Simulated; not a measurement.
# Al2Ag2Te4, PBE: a self-consistent calculation at fixed positions

Program: an electronic-structure code (development build), plane waves with its own PAW datasets. The cell is strained, with displaced atoms. It was generated, and needn't be a real material.

## Input

Lengths are in Å, energies in eV and positions fractional. Keys for the starting density, mixing and convergence are left out.

```yaml
crystal:
  lattice:
    - [0.036289, 6.19676, -0.022517]
    - [6.259181, 0.036289, 0.021291]
    - [3.127733, 3.137679, -5.839478]
  atoms:
    - { symbol: Al, position: [0.468288, 0.505648, 0.030142] }
    - { symbol: Al, position: [0.239566, 0.739336, 0.505928] }
    - { symbol: Ag, position: [0.973651, 0.9993, 0.020393] }
    - { symbol: Ag, position: [0.753996, 0.249329, 0.504193] }
    - { symbol: Te, position: [0.366422, 0.394333, 0.736557] }
    - { symbol: Te, position: [0.585779, 0.131694, 0.26354] }
    - { symbol: Te, position: [0.830322, 0.849082, 0.780637] }
    - { symbol: Te, position: [0.154343, 0.640281, 0.236104] }
kpoints:
  mp_grid: { grid: [4, 3, 3], shift: [0.0, 0.0, 0.5] }
magnetization:
  spin_polarized: false
scf:
  occupations: { method: fermi_dirac }
  lower_state_search: "off"
hamiltonian:
  pseudopotentials: { kind: paw }
  xc: pbe
basis:
  ecutwfc: 420
```

## Result

- Free energy: -44177.6009 eV per cell, -5522.2001 eV per atom (its zero depends on the PAW datasets)
- Energy extrapolated to zero smearing: -44177.6009 eV per cell
- Valence electrons: 108
- k-points at the start of the run: 19
- Spin: not polarised

Electrons near each atom are the smooth valence density's integral over a sphere (radii in Å: Al 1.40, Ag 1.40, Te 1.40). The spheres may overlap, only waves up to 11 Å⁻¹ are summed, and the values aren't ionic charges.

| Atom | Electrons |
|---|---|
| Al 1 | 2.41 |
| Al 2 | 2.16 |
| Ag 3 | 18.13 |
| Ag 4 | 18.14 |
| Te 5 | 14.26 |
| Te 6 | 14.28 |
| Te 7 | 14.27 |
| Te 8 | 14.40 |

Long-wave Fourier components of the smooth valence density, as the integral over the cell of the density times exp(-iG·r), in electrons:

| h k l | d, Å | Re | Im |
|---|---|---|---|
| 0 0 1 | 5.839 | 1.33 | -2.15 |
| 0 1 0 | 5.532 | 12.6 | -11.7 |
| 0 1 1 | 5.501 | 14.1 | 14.3 |
| 1 0 1 | 5.490 | 11.9 | -11.3 |
| 1 0 0 | 5.457 | 8.80 | 14.9 |
| 1 1 1 | 4.429 | 0.10 | -2.91 |
| 1 -1 0 | 4.378 | 0.08 | 4.44 |
| 1 1 2 | 3.529 | 30.5 | -45.0 |
| 1 1 0 | 3.528 | 26.3 | 43.3 |
| 1 -1 1 | 3.519 | 25.5 | 41.8 |
| 1 -1 -1 | 3.486 | 35.0 | -36.7 |
| 0 1 -1 | 3.316 | 14.6 | 20.6 |
| 1 0 2 | 3.307 | 11.9 | 14.6 |
| 0 1 2 | 3.295 | 12.3 | -11.9 |

This state isn't known to be the ground state.
